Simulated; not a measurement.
# Br8Pr4, PBE: a self-consistent calculation at fixed positions

Program: an electronic-structure code (development build), plane waves with its own PAW datasets. The cell is a known structure type with other elements put in, then strained and with its atoms displaced. It was generated, and needn't be a real material.

## Input

Lengths are in Å, energies in eV and positions fractional. Keys for the starting density, mixing and convergence are left out.

```yaml
crystal:
  lattice:
    - [0.000234, 5.811382, 5.802832]
    - [5.808576, 0.00354, 5.799526]
    - [5.816579, 5.816079, -0.004463]
  atoms:
    - { symbol: Br, position: [0.589948, 0.644954, 0.640668] }
    - { symbol: Br, position: [0.113284, 0.646453, 0.620337] }
    - { symbol: Br, position: [0.635064, 0.640601, 0.112228] }
    - { symbol: Br, position: [0.62565, 0.07836, 0.626807] }
    - { symbol: Pr, position: [0.365887, 0.328624, 0.333264] }
    - { symbol: Pr, position: [0.870295, 0.37844, 0.38588] }
    - { symbol: Pr, position: [0.320413, 0.375683, 0.92773] }
    - { symbol: Pr, position: [0.356021, 0.919791, 0.373479] }
    - { symbol: Br, position: [0.078316, 0.080191, 0.156165] }
    - { symbol: Br, position: [0.706938, 0.12239, 0.033864] }
    - { symbol: Br, position: [0.134085, 0.110715, 0.639855] }
    - { symbol: Br, position: [0.115202, 0.672489, 0.125823] }
kpoints:
  mp_grid: { grid: [3, 3, 3], shift: [0.5, 0.0, 0.5] }
magnetization:
  spin_polarized: false
scf:
  occupations: { method: fermi_dirac }
  lower_state_search: "off"
hamiltonian:
  pseudopotentials: { kind: paw }
  xc: pbe
basis:
  ecutwfc: 420
```

## Result

- Free energy: -50020.0862 eV per cell, -4168.3405 eV per atom (its zero depends on the PAW datasets)
- Energy extrapolated to zero smearing: -50019.0329 eV per cell
- Valence electrons: 108
- k-points at the start of the run: 14
- Spin: not polarised

Electrons near each atom are the smooth valence density's integral over a sphere (radii in Å: Br 1.40, Pr 1.40). The spheres may overlap, only waves up to 11 Å⁻¹ are summed, and the values aren't ionic charges.

| Atom | Electrons |
|---|---|
| Br 1 | 6.12 |
| Br 2 | 6.08 |
| Br 3 | 6.08 |
| Br 4 | 6.05 |
| Pr 5 | 10.53 |
| Pr 6 | 10.41 |
| Pr 7 | 10.43 |
| Pr 8 | 10.51 |
| Br 9 | 6.09 |
| Br 10 | 6.07 |
| Br 11 | 6.25 |
| Br 12 | 6.14 |

Long-wave Fourier components of the smooth valence density, as its integral over the cell times exp(-iG·r), in electrons:

| h k l | d, Å | Re | Im |
|---|---|---|---|
| 0 0 1 | 6.715 | -9.37 | -16.0 |
| 1 1 1 | 6.708 | -6.90 | 19.3 |
| 1 0 0 | 6.707 | -7.47 | -15.6 |
| 0 1 0 | 6.702 | -5.37 | -13.5 |
| 0 1 1 | 5.812 | -8.65 | 0.03 |
| 1 0 1 | 5.812 | -3.65 | -0.57 |
| 1 1 0 | 5.803 | -2.93 | -1.06 |
| 1 1 2 | 4.113 | 2.48 | -2.68 |
| 1 0 -1 | 4.110 | 3.57 | 1.61 |
| 0 1 -1 | 4.107 | 0.32 | -0.89 |
| 1 -1 0 | 4.107 | 1.02 | -0.54 |
| 2 1 1 | 4.106 | 2.69 | -5.06 |
| 1 2 1 | 4.104 | 6.15 | -6.88 |
| 0 1 2 | 3.507 | 13.9 | -8.66 |

This state isn't known to be the ground state.
